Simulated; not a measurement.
# H2La, a composed functional: a self-consistent calculation at fixed positions

Program: an electronic-structure code (development build), plane waves with its own PAW datasets. The cell is strained, with displaced atoms. It was generated, and needn't be a real material.

## Input

Lengths are in Å, energies in eV and positions fractional. Keys for the starting density, mixing and convergence are left out.

```yaml
crystal:
  lattice:
    - [0.002505, 2.879008, 2.995533]
    - [2.867521, -0.028547, 3.026586]
    - [2.768732, 2.81127, 0.070243]
  atoms:
    - { symbol: H, position: [0.278542, 0.26156, 0.226237] }
    - { symbol: H, position: [0.752315, 0.685379, 0.729141] }
    - { symbol: La, position: [0.051295, 0.965328, 0.988144] }
kpoints:
  mp_grid: { grid: [5, 5, 6], shift: [0.5, 0.5, 0.5] }
magnetization:
  spin_polarized: false
scf:
  occupations: { method: gaussian, width: 0.1291 }
  lower_state_search: "off"
hamiltonian:
  pseudopotentials: { kind: paw }
  xc: { exchange: r2scan, correlation: pbe }
basis:
  ecutwfc: 500
```

## Result

- Free energy: -6298.2111 eV per cell, -2099.4037 eV per atom (its zero depends on the PAW datasets)
- Energy extrapolated to zero smearing: -6298.2065 eV per cell
- Valence electrons: 13
- k-points at the start of the run: 75
- Spin: not polarised

Electrons near each atom are the smooth valence density's integral over a sphere (radii in Å: H 0.66, La 1.40). The spheres may overlap, only waves up to 11 Å⁻¹ are summed, and the values aren't ionic charges.

| Atom | Electrons |
|---|---|
| H 1 | 0.67 |
| H 2 | 0.67 |
| La 3 | 8.11 |

Long-wave Fourier components of the smooth valence density, as its integral over the cell times exp(-iG·r), in electrons:

| h k l | d, Å | Re | Im |
|---|---|---|---|
| 0 1 0 | 3.390 | 4.22 | 0.95 |
| 1 0 0 | 3.341 | 4.26 | -1.44 |
| 1 1 1 | 3.341 | 5.17 | -0.03 |
| 0 0 1 | 3.236 | 4.42 | 0.33 |
| 1 1 0 | 2.974 | 2.42 | -0.52 |
| 1 0 1 | 2.858 | 2.06 | -0.98 |
| 0 1 1 | 2.814 | 2.04 | 0.59 |
| 1 2 1 | 2.081 | 2.49 | 0.65 |
| 2 1 1 | 2.076 | 2.53 | -0.46 |
| 0 1 -1 | 2.046 | 2.55 | 0.25 |
| 1 -1 0 | 2.041 | 2.31 | -1.06 |
| 1 0 -1 | 2.009 | 2.31 | -0.79 |
| 1 1 2 | 1.972 | 2.20 | 0.37 |
| 2 2 1 | 1.797 | 0.41 | -0.23 |

This state isn't known to be the ground state.
